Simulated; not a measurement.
# Na16F16, PBE: a self-consistent calculation at fixed positions

Program: an electronic-structure code (development build), plane waves with its own PAW datasets. The cell is strained, with displaced atoms. It was generated, and needn't be a real material.

## Input

Lengths are in Å, energies in eV and positions fractional. Keys for the starting density, mixing and convergence are left out.

```yaml
crystal:
  lattice:
    - [-4.730327, -0.003113, 4.736458]
    - [4.725882, -0.072561, 4.732013]
    - [-0.069448, 9.183073, -0.075673]
  atoms:
    - { symbol: Na, position: [0.992316, 0.006138, 0.004497] }
    - { symbol: Na, position: [0.996929, 0.498363, 0.015021] }
    - { symbol: Na, position: [0.244604, 0.272951, 0.258654] }
    - { symbol: Na, position: [0.992881, 0.497623, 0.484759] }
    - { symbol: Na, position: [0.267533, 0.761225, 0.24987] }
    - { symbol: Na, position: [0.002545, 0.976438, 0.486335] }
    - { symbol: Na, position: [0.504423, 0.506448, 0.510361] }
    - { symbol: Na, position: [0.232319, 0.747001, 0.744021] }
    - { symbol: Na, position: [0.537625, 0.983171, 0.490316] }
    - { symbol: Na, position: [0.232361, 0.250423, 0.77128] }
    - { symbol: Na, position: [0.739533, 0.73989, 0.740352] }
    - { symbol: Na, position: [0.478613, 0.032639, 0.002991] }
    - { symbol: Na, position: [0.736096, 0.256508, 0.728896] }
    - { symbol: Na, position: [0.500516, 0.507574, 0.987808] }
    - { symbol: Na, position: [0.767265, 0.245452, 0.245172] }
    - { symbol: Na, position: [0.738387, 0.741785, 0.266101] }
    - { symbol: F, position: [0.992121, 0.507871, 0.258645] }
    - { symbol: F, position: [0.999737, 0.99566, 0.238904] }
    - { symbol: F, position: [0.246083, 0.761607, 0.524134] }
    - { symbol: F, position: [0.006743, 0.985197, 0.719269] }
    - { symbol: F, position: [0.228404, 0.245396, 0.499737] }
    - { symbol: F, position: [0.986295, 0.514441, 0.761196] }
    - { symbol: F, position: [0.490797, 0.001181, 0.781785] }
    - { symbol: F, position: [0.227782, 0.255599, 0.009947] }
    - { symbol: F, position: [0.515319, 0.482484, 0.733408] }
    - { symbol: F, position: [0.266915, 0.741828, 0.004393] }
    - { symbol: F, position: [0.75829, 0.252532, 0.003118] }
    - { symbol: F, position: [0.488928, 0.501898, 0.250276] }
    - { symbol: F, position: [0.749917, 0.743651, 0.989689] }
    - { symbol: F, position: [0.525495, 0.994567, 0.245074] }
    - { symbol: F, position: [0.731545, 0.770219, 0.516758] }
    - { symbol: F, position: [0.760876, 0.245285, 0.487977] }
kpoints:
  mp_grid: { grid: [3, 3, 2], shift: [0.0, 0.0, 0.0] }
magnetization:
  spin_polarized: false
scf:
  occupations: { method: fermi_dirac }
  lower_state_search: "off"
hamiltonian:
  pseudopotentials: { kind: paw }
  xc: pbe
basis:
  ecutwfc: 420
```

## Result

- Free energy: -36756.7580 eV per cell, -1148.6487 eV per atom (its zero depends on the PAW datasets)
- Energy extrapolated to zero smearing: -36756.7580 eV per cell
- Valence electrons: 256
- k-points at the start of the run: 10
- Spin: not polarised

Electrons near each atom are the smooth valence density's integral over a sphere (radii in Å: Na 1.40, F 0.96). The spheres may overlap, only waves up to 11 Å⁻¹ are summed, and the values aren't ionic charges.

| Atom | Electrons |
|---|---|
| Na 1 | 8.43 |
| Na 2 | 8.47 |
| Na 3 | 8.44 |
| Na 4 | 8.47 |
| Na 5 | 8.39 |
| Na 6 | 8.55 |
| Na 7 | 8.48 |
| Na 8 | 8.57 |
| Na 9 | 8.61 |
| Na 10 | 8.37 |
| Na 11 | 8.56 |
| Na 12 | 8.56 |
| Na 13 | 8.45 |
| Na 14 | 8.40 |
| Na 15 | 8.48 |
| Na 16 | 8.43 |
| F 17 | 6.74 |
| F 18 | 6.72 |
| F 19 | 6.72 |
| F 20 | 6.71 |
| F 21 | 6.70 |
| F 22 | 6.71 |
| F 23 | 6.71 |
| F 24 | 6.73 |
| F 25 | 6.74 |
| F 26 | 6.71 |
| F 27 | 6.72 |
| F 28 | 6.71 |
| F 29 | 6.70 |
| F 30 | 6.72 |
| F 31 | 6.76 |
| F 32 | 6.72 |

Long-wave Fourier components of the smooth valence density, as its integral over the cell times exp(-iG·r), in electrons:

| h k l | d, Å | Re | Im |
|---|---|---|---|
| 0 0 1 | 9.181 | -1.55 | -1.43 |
| 1 0 0 | 6.694 | 2.01 | 3.53 |
| 0 1 0 | 6.686 | -1.21 | 1.90 |
| 0 1 -1 | 5.463 | 1.55 | -3.61 |
| 1 0 -1 | 5.411 | -1.95 | -2.86 |
| 1 0 1 | 5.407 | -1.29 | -7.21 |
| 0 1 1 | 5.349 | -3.89 | -6.27 |
| 1 1 0 | 4.734 | 0.13 | -3.37 |
| 1 -1 0 | 4.728 | 0.60 | 3.26 |
| 0 0 2 | 4.591 | 0.91 | -1.75 |
| 1 1 -1 | 4.236 | -3.25 | -3.06 |
| 1 -1 1 | 4.229 | 5.81 | 0.12 |
| 1 1 1 | 4.180 | -3.65 | 0.31 |
| 1 -1 -1 | 4.178 | -10.8 | -5.01 |

This state isn't known to be the ground state.
